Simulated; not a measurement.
# Ga2Ir2Tb, a composed functional: a self-consistent calculation at fixed positions

Program: an electronic-structure code (development build), plane waves with its own PAW datasets. The cell is a known structure type with other elements put in, then strained and with its atoms displaced. It was generated, and needn't be a real material.

## Input

Lengths are in Å, energies in eV and positions fractional. Keys for the starting density, mixing and convergence are left out.

```yaml
crystal:
  lattice:
    - [0.000249, 4.223413, 0.000631]
    - [4.293787, 0.000249, -0.02141]
    - [2.171985, 2.111095, -5.057267]
  atoms:
    - { symbol: Ga, position: [0.389665, 0.409593, 0.226716] }
    - { symbol: Ga, position: [0.645219, 0.615826, 0.746724] }
    - { symbol: Ir, position: [0.753602, 0.264464, 0.514899] }
    - { symbol: Ir, position: [0.274454, 0.816751, 0.48046] }
    - { symbol: Tb, position: [0.011598, 0.993703, 0.029126] }
kpoints:
  mp_grid: { grid: [5, 5, 4], shift: [0.0, 0.5, 0.0] }
magnetization:
  spin_polarized: false
scf:
  occupations: { method: fermi_dirac }
  lower_state_search: "off"
hamiltonian:
  pseudopotentials: { kind: paw }
  xc: { exchange: { rpbe: 0.51, pbe: 0.49 }, correlation: pbe }
basis:
  ecutwfc: 420
```

## Result

- Free energy: -41403.2130 eV per cell, -8280.6426 eV per atom (its zero depends on the PAW datasets)
- Energy extrapolated to zero smearing: -41402.7673 eV per cell
- Valence electrons: 79
- k-points at the start of the run: 51
- Spin: not polarised

Electrons near each atom are the smooth valence density's integral over a sphere (radii in Å: Ga 1.40, Ir 1.40, Tb 1.40). The spheres may overlap, only waves up to 11 Å⁻¹ are summed, and the values aren't ionic charges.

| Atom | Electrons |
|---|---|
| Ga 1 | 12.58 |
| Ga 2 | 12.65 |
| Ir 3 | 16.04 |
| Ir 4 | 16.04 |
| Tb 5 | 16.80 |

Long-wave Fourier components of the smooth valence density, as its integral over the cell times exp(-iG·r), in electrons:

| h k l | d, Å | Re | Im |
|---|---|---|---|
| 0 0 1 | 5.047 | -11.2 | -3.12 |
| 0 1 1 | 3.965 | -1.07 | -1.70 |
| 0 1 0 | 3.937 | 1.35 | 0.84 |
| 1 0 0 | 3.897 | -2.09 | 0.69 |
| 1 0 1 | 3.896 | -3.42 | -3.01 |
| 1 1 1 | 3.011 | 10.7 | 2.01 |
| 1 -1 0 | 3.011 | 9.97 | -5.19 |
| 0 1 2 | 2.661 | 21.1 | -2.11 |
| 0 1 -1 | 2.636 | 14.8 | 2.07 |
| 1 0 -1 | 2.632 | 24.4 | -1.34 |
| 1 0 2 | 2.631 | 22.1 | -4.01 |
| 1 -1 -1 | 2.594 | 25.5 | 3.47 |
| 1 1 2 | 2.594 | 25.7 | -9.23 |
| 1 1 0 | 2.578 | 27.5 | -6.26 |

This state isn't known to be the ground state.
